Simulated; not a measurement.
# Yb2F8Cu2, PBE: a self-consistent calculation at fixed positions

Program: an electronic-structure code (development build), plane waves with its own PAW datasets. The cell is a known structure type with other elements put in, then strained and with its atoms displaced. It was generated, and needn't be a real material.

## Input

Lengths are in Å, energies in eV and positions fractional. Keys for the starting density, mixing and convergence are left out.

```yaml
crystal:
  lattice:
    - [0.04452, 5.56804, -0.126367]
    - [5.459849, 0.04452, -0.040344]
    - [2.790334, 2.925772, -5.085616]
  atoms:
    - { symbol: Yb, position: [0.251423, 0.250958, 0.502997] }
    - { symbol: Yb, position: [0.757535, 0.755915, 0.495661] }
    - { symbol: F, position: [0.789314, 0.285105, 0.756606] }
    - { symbol: F, position: [0.293945, 0.457943, 0.75072] }
    - { symbol: F, position: [0.45352, 0.955476, 0.758538] }
    - { symbol: F, position: [0.941495, 0.778227, 0.771062] }
    - { symbol: F, position: [0.717225, 0.535793, 0.246497] }
    - { symbol: F, position: [0.219768, 0.718435, 0.242633] }
    - { symbol: F, position: [0.041258, 0.209857, 0.248899] }
    - { symbol: F, position: [0.544999, 0.042275, 0.244845] }
    - { symbol: Cu, position: [0.506924, 0.002368, 0.994479] }
    - { symbol: Cu, position: [0.009421, 0.496111, 0.994998] }
kpoints:
  mp_grid: { grid: [4, 4, 4], shift: [0.5, 0.0, 0.5] }
magnetization:
  spin_polarized: false
scf:
  occupations: { method: fermi_dirac }
  lower_state_search: "off"
hamiltonian:
  pseudopotentials: { kind: paw }
  xc: pbe
basis:
  ecutwfc: 420
```

## Result

- Free energy: -47315.5953 eV per cell, -3942.9663 eV per atom (its zero depends on the PAW datasets)
- Energy extrapolated to zero smearing: -47315.3667 eV per cell
- Valence electrons: 142
- k-points at the start of the run: 32
- Spin: not polarised

Electrons near each atom are the smooth valence density's integral over a sphere (radii in Å: Yb 1.40, F 0.96, Cu 1.40). The spheres may overlap, only waves up to 11 Å⁻¹ are summed, and the values aren't ionic charges.

| Atom | Electrons |
|---|---|
| Yb 1 | 21.96 |
| Yb 2 | 21.97 |
| F 3 | 6.82 |
| F 4 | 6.81 |
| F 5 | 6.76 |
| F 6 | 6.77 |
| F 7 | 6.78 |
| F 8 | 6.80 |
| F 9 | 6.78 |
| F 10 | 6.75 |
| Cu 11 | 20.37 |
| Cu 12 | 20.41 |

Long-wave Fourier components of the smooth valence density, as its integral over the cell times exp(-iG·r), in electrons:

| h k l | d, Å | Re | Im |
|---|---|---|---|
| 0 0 1 | 4.998 | -4.59 | 0.87 |
| 1 0 1 | 4.960 | 0.19 | -0.31 |
| 0 1 1 | 4.820 | 0.43 | -0.30 |
| 1 0 0 | 4.768 | 0.33 | 0.36 |
| 0 1 0 | 4.762 | 0.63 | -0.69 |
| 1 1 1 | 3.927 | -7.46 | -1.75 |
| 1 -1 0 | 3.866 | -7.12 | 1.56 |
| 1 1 2 | 3.155 | -63.9 | 1.09 |
| 1 -1 1 | 3.091 | -63.5 | 0.76 |
| 1 -1 -1 | 3.026 | -62.4 | 1.60 |
| 1 1 0 | 3.025 | -62.5 | 2.39 |
| 1 0 2 | 2.919 | -1.30 | 0.31 |
| 0 1 2 | 2.862 | -1.61 | 0.39 |
| 0 1 -1 | 2.826 | -0.66 | 0.66 |

This state isn't known to be the ground state.
